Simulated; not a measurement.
# Zn4P4Yb2OInAu2, PBE: a self-consistent calculation at fixed positions

Program: an electronic-structure code (development build), plane waves with its own PAW datasets. The cell is a stack of two films. It was generated, and needn't be a real material.

## Input

Lengths are in Å, energies in eV and positions fractional. Keys for the starting density, mixing and convergence are left out.

```yaml
crystal:
  lattice:
    - [4.476545, 0.044978, -0.008119]
    - [2.199319, -3.732943, -0.058525]
    - [-0.032072, 0.248439, 17.141526]
  atoms:
    - { symbol: Zn, position: [0.151853, 0.747245, 0.044068] }
    - { symbol: Zn, position: [0.09587, 0.743552, 0.423321] }
    - { symbol: Zn, position: [0.527405, 0.078362, 0.309457] }
    - { symbol: Zn, position: [0.44567, 0.069765, 0.666935] }
    - { symbol: P, position: [0.140917, 0.699697, 0.275335] }
    - { symbol: P, position: [0.12259, 0.711873, 0.622767] }
    - { symbol: P, position: [0.448334, 0.03079, 0.092337] }
    - { symbol: P, position: [0.481154, 0.107732, 0.44425] }
    - { symbol: Yb, position: [0.771508, 0.410438, 0.172779] }
    - { symbol: Yb, position: [0.765805, 0.418805, 0.533729] }
    - { symbol: O, position: [0.226433, 0.208513, 0.886523] }
    - { symbol: In, position: [0.618448, 0.534359, 0.748016] }
    - { symbol: Au, position: [0.937759, 0.856217, 0.835058] }
    - { symbol: Au, position: [0.554782, 0.578337, 0.949127] }
kpoints:
  mp_grid: { grid: [5, 5, 1], shift: [0.0, 0.5, 0.0] }
magnetization:
  spin_polarized: false
scf:
  occupations: { method: fermi_dirac }
  lower_state_search: "off"
hamiltonian:
  pseudopotentials: { kind: paw }
  xc: pbe
basis:
  ecutwfc: 420
```

## Result

- Free energy: -76352.3045 eV per cell, -5453.7360 eV per atom (its zero depends on the PAW datasets)
- Energy extrapolated to zero smearing: -76352.1601 eV per cell
- Valence electrons: 173
- k-points at the start of the run: 13
- Spin: not polarised

Electrons near each atom are the smooth valence density's integral over a sphere (radii in Å: Zn 1.40, P 1.39, Yb 1.40, O 0.95, In 1.40, Au 1.40). The spheres may overlap, only waves up to 11 Å⁻¹ are summed, and the values aren't ionic charges.

| Atom | Electrons |
|---|---|
| Zn 1 | 11.37 |
| Zn 2 | 11.28 |
| Zn 3 | 11.32 |
| Zn 4 | 11.21 |
| P 5 | 4.47 |
| P 6 | 4.40 |
| P 7 | 4.40 |
| P 8 | 4.63 |
| Yb 9 | 21.99 |
| Yb 10 | 22.06 |
| O 11 | 5.29 |
| In 12 | 11.43 |
| Au 13 | 17.60 |
| Au 14 | 17.69 |

Long-wave Fourier components of the smooth valence density, as its integral over the cell times exp(-iG·r), in electrons:

| h k l | d, Å | Re | Im |
|---|---|---|---|
| 0 0 1 | 17.136 | 5.49 | 7.46 |
| 0 0 2 | 8.568 | 5.59 | 0.87 |
| 0 0 3 | 5.712 | -19.7 | 8.12 |
| 0 0 4 | 4.284 | 1.57 | 5.13 |
| 1 0 0 | 3.880 | -8.55 | 28.2 |
| 1 1 0 | 3.810 | 22.3 | -14.1 |
| 1 0 1 | 3.793 | 0.77 | -9.75 |
| 1 0 -1 | 3.775 | -2.74 | -3.48 |
| 0 1 0 | 3.754 | -23.2 | 8.91 |
| 1 1 -1 | 3.734 | 12.6 | -2.76 |
| 1 1 1 | 3.705 | 12.1 | -4.44 |
| 0 1 -1 | 3.689 | 6.80 | 11.0 |
| 0 1 1 | 3.645 | -14.4 | 19.4 |
| 1 0 2 | 3.549 | 20.9 | -1.34 |

This state isn't known to be the ground state.
